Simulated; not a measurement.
# Rb2NaCrF6, a composed functional: a self-consistent calculation at fixed positions

Program: an electronic-structure code (development build), plane waves with its own PAW datasets. The cell is a slab in vacuum. It was generated, and needn't be a real material.

## Input

Lengths are in Å, energies in eV and positions fractional. Keys for the starting density, mixing and convergence are left out.

```yaml
crystal:
  lattice:
    - [6.113092, 0.0, 0.0]
    - [-3.056901, -5.314874, 0.0]
    - [0.0, 0.0, 20.97525082]
  atoms:
    - { symbol: Rb, position: [0.355801, 0.612721, 0.45753879] }
    - { symbol: Rb, position: [0.008874, 0.945092, 0.58568069] }
    - { symbol: Na, position: [0.701036, 0.285512, 0.52159363] }
    - { symbol: Cr, position: [0.044795, 0.015022, 0.40523949] }
    - { symbol: F, position: [0.88345, 0.12593, 0.4629254] }
    - { symbol: F, position: [0.590609, 0.98688, 0.58967497] }
    - { symbol: F, position: [0.542139, 0.574062, 0.59476051] }
    - { symbol: F, position: [0.942845, 0.667809, 0.4620415] }
    - { symbol: F, position: [0.366299, 0.131791, 0.44701274] }
    - { symbol: F, position: [0.069086, 0.472856, 0.58103037] }
kpoints:
  mp_grid: { grid: [4, 4, 1], shift: [0.0, 0.0, 0.0] }
magnetization:
  spin_polarized: false
scf:
  occupations: { method: fermi_dirac }
  lower_state_search: "off"
hamiltonian:
  pseudopotentials: { kind: paw }
  xc: { exchange: r2scan, correlation: pbe }
efield:
  axis: 3
  dipole_correction: true
basis:
  ecutwfc: 500
```

## Result

- Free energy: -16283.9819 eV per cell, -1628.3982 eV per atom (its zero depends on the PAW datasets)
- Energy extrapolated to zero smearing: -16283.8447 eV per cell
- Valence electrons: 83
- k-points at the start of the run: 10
- Spin: not polarised

Electrons near each atom are the smooth valence density's integral over a sphere (radii in Å: Rb 1.40, Na 1.40, Cr 1.40, F 0.96). The spheres may overlap, only waves up to 11 Å⁻¹ are summed, and the values aren't ionic charges.

| Atom | Electrons |
|---|---|
| Rb 1 | 7.46 |
| Rb 2 | 7.47 |
| Na 3 | 8.39 |
| Cr 4 | 13.17 |
| F 5 | 6.73 |
| F 6 | 6.59 |
| F 7 | 6.54 |
| F 8 | 6.69 |
| F 9 | 6.72 |
| F 10 | 6.59 |

Long-wave Fourier components of the smooth valence density, as the integral over the cell of the density times exp(-iG·r), in electrons:

| h k l | d, Å | Re | Im |
|---|---|---|---|
| 0 0 1 | 20.975 | -74.3 | 1.41 |
| 0 0 2 | 10.488 | 51.3 | -1.37 |
| 0 0 3 | 6.992 | -21.9 | -1.08 |
| 0 1 0 | 5.315 | 11.1 | -3.61 |
| 1 -1 0 | 5.299 | 6.28 | 0.40 |
| 1 0 0 | 5.299 | 12.3 | 2.90 |
| 0 0 4 | 5.244 | -4.85 | 5.86 |
| 0 1 1 | 5.152 | -11.3 | -3.00 |
| 0 1 -1 | 5.152 | -6.51 | 11.1 |
| 1 -1 1 | 5.138 | -8.45 | -6.12 |
| 1 -1 -1 | 5.138 | 0.90 | 6.21 |
| 1 0 1 | 5.138 | -16.2 | -10.3 |
| 1 0 -1 | 5.138 | -5.06 | 3.74 |
| 0 1 2 | 4.741 | 6.72 | 6.53 |

This state isn't known to be the ground state. Spin polarisation was switched off, and a magnetic state may lie much lower.
